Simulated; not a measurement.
# Ag3Si3Cr3, a composed functional: a self-consistent calculation at fixed positions

Program: an electronic-structure code (development build), plane waves with its own PAW datasets. The cell is a known structure type with other elements put in, at an estimated volume. It was generated, and needn't be a real material.

## Input

Lengths are in Å, energies in eV and positions fractional. Keys for the starting density, mixing and convergence are left out.

```yaml
crystal:
  lattice:
    - [6.36541, 0.0, 0.0]
    - [-3.182705, 5.512609, 0.0]
    - [0.0, 0.0, 3.781414]
  atoms:
    - { symbol: Ag, position: [0.25, 0.0, 0.0] }
    - { symbol: Ag, position: [0.75, 0.75, 0.0] }
    - { symbol: Ag, position: [0.0, 0.25, 0.0] }
    - { symbol: Si, position: [0.3333, 0.6667, 0.0] }
    - { symbol: Si, position: [0.6667, 0.3333, 0.0] }
    - { symbol: Si, position: [0.0, 0.0, 0.5] }
    - { symbol: Cr, position: [0.587, 0.0, 0.5] }
    - { symbol: Cr, position: [0.413, 0.413, 0.5] }
    - { symbol: Cr, position: [0.0, 0.587, 0.5] }
kpoints:
  mp_grid: { grid: [3, 3, 5], shift: [0.0, 0.0, 0.0] }
magnetization:
  spin_polarized: false
scf:
  occupations: { method: fermi_dirac }
  lower_state_search: "off"
hamiltonian:
  pseudopotentials: { kind: paw }
  xc: { exchange: r2scan, correlation: pbesol }
basis:
  ecutwfc: 500
```

## Result

- Free energy: -34914.7134 eV per cell, -3879.4126 eV per atom (its zero depends on the PAW datasets)
- Energy extrapolated to zero smearing: -34914.5513 eV per cell
- Valence electrons: 111
- k-points at the start of the run: 12
- Spin: not polarised

Electrons near each atom are the smooth valence density's integral over a sphere (radii in Å: Ag 1.40, Si 1.40, Cr 1.40). The spheres may overlap, only waves up to 11 Å⁻¹ are summed, and the values aren't ionic charges.

| Atom | Electrons |
|---|---|
| Ag 1 | 18.54 |
| Ag 2 | 18.54 |
| Ag 3 | 18.54 |
| Si 4 | 3.66 |
| Si 5 | 3.66 |
| Si 6 | 3.87 |
| Cr 7 | 13.15 |
| Cr 8 | 13.15 |
| Cr 9 | 13.15 |

Long-wave Fourier components of the smooth valence density, as its integral over the cell times exp(-iG·r), in electrons:

| h k l | d, Å | Re | Im |
|---|---|---|---|
| 0 1 0 | 5.513 | 7.95 | 0.00 |
| 1 0 0 | 5.513 | 7.95 | 0.00 |
| 1 -1 0 | 5.513 | 7.94 | 0.00 |
| 0 0 1 | 3.781 | 13.1 | 0.00 |
| 1 1 0 | 3.183 | -21.5 | -7.52 |
| 1 -2 0 | 3.183 | -21.5 | -7.52 |
| 2 -1 0 | 3.183 | -21.5 | 7.52 |
| 0 1 1 | 3.118 | 17.3 | 0.00 |
| 0 1 -1 | 3.118 | 17.3 | 0.00 |
| 1 0 1 | 3.118 | 17.3 | 0.00 |
| 1 0 -1 | 3.118 | 17.3 | 0.00 |
| 1 -1 1 | 3.118 | 17.3 | 0.00 |
| 1 -1 -1 | 3.118 | 17.3 | 0.00 |
| 0 2 0 | 2.756 | 5.02 | 0.00 |

This state isn't known to be the ground state.
